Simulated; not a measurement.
# O6Fe2Ge2, a composed functional: a self-consistent calculation at fixed positions

Program: an electronic-structure code (development build), plane waves with its own PAW datasets. The cell is a known structure type with other elements put in, at an estimated volume. It was generated, and needn't be a real material.

## Input

Lengths are in Å, energies in eV and positions fractional. Keys for the starting density, mixing and convergence are left out.

```yaml
crystal:
  lattice:
    - [2.374098, 4.112058, 0.0]
    - [-2.374098, 4.112058, 0.0]
    - [0.0, -2.741369, 4.635078]
  atoms:
    - { symbol: O, position: [0.5621, 0.9638, 0.7149] }
    - { symbol: O, position: [0.189, 0.5621, 0.7149] }
    - { symbol: O, position: [0.9638, 0.189, 0.7149] }
    - { symbol: O, position: [0.4379, 0.0362, 0.2851] }
    - { symbol: O, position: [0.811, 0.4379, 0.2851] }
    - { symbol: O, position: [0.0362, 0.811, 0.2851] }
    - { symbol: Fe, position: [0.36694, 0.36694, 0.10082] }
    - { symbol: Fe, position: [0.63306, 0.63306, 0.89918] }
    - { symbol: Ge, position: [0.15927, 0.15927, 0.47781] }
    - { symbol: Ge, position: [0.84073, 0.84073, 0.52219] }
kpoints:
  mp_grid: { grid: [5, 5, 4], shift: [0.0, 0.0, 0.5] }
magnetization:
  spin_polarized: false
scf:
  occupations: { method: fermi_dirac }
  lower_state_search: "off"
hamiltonian:
  pseudopotentials: { kind: paw }
  xc:
    exchange: { pbe: { weight: 1.0, kappa: 0.682, mu: 0.2491 } }
    correlation: pbe
basis:
  ecutwfc: 420
```

## Result

- Free energy: -20996.8075 eV per cell, -2099.6808 eV per atom (its zero depends on the PAW datasets)
- Energy extrapolated to zero smearing: -20996.6630 eV per cell
- Valence electrons: 96
- k-points at the start of the run: 50
- Spin: not polarised

Electrons near each atom are the smooth valence density's integral over a sphere (radii in Å: O 0.95, Fe 1.40, Ge 1.40). The spheres may overlap, only waves up to 11 Å⁻¹ are summed, and the values aren't ionic charges.

| Atom | Electrons |
|---|---|
| O 1 | 5.91 |
| O 2 | 5.91 |
| O 3 | 5.91 |
| O 4 | 5.91 |
| O 5 | 5.91 |
| O 6 | 5.91 |
| Fe 7 | 15.66 |
| Fe 8 | 15.66 |
| Ge 9 | 16.25 |
| Ge 10 | 16.25 |

Long-wave Fourier components of the smooth valence density, as the integral over the cell of the density times exp(-iG·r), in electrons:

| h k l | d, Å | Re | Im |
|---|---|---|---|
| 0 0 1 | 4.635 | -7.86 | 0.00 |
| 0 1 0 | 3.943 | -1.30 | 0.00 |
| 1 1 -1 | 3.943 | -1.30 | 0.00 |
| 1 0 0 | 3.943 | -1.30 | 0.00 |
| 0 1 -1 | 3.539 | -15.0 | 0.00 |
| 1 0 -1 | 3.539 | -15.0 | 0.00 |
| 1 1 0 | 3.539 | -15.0 | 0.00 |
| 0 1 1 | 2.655 | -30.5 | 0.00 |
| 1 1 -2 | 2.655 | -30.5 | 0.00 |
| 1 0 1 | 2.655 | -30.5 | 0.00 |
| 1 2 -1 | 2.374 | 26.1 | 0.00 |
| 1 -1 0 | 2.374 | 26.1 | 0.00 |
| 2 1 -1 | 2.374 | 26.1 | 0.00 |
| 0 0 2 | 2.317 | 1.69 | 0.00 |

This state isn't known to be the ground state. Spin polarisation was switched off, and a magnetic state may lie much lower.
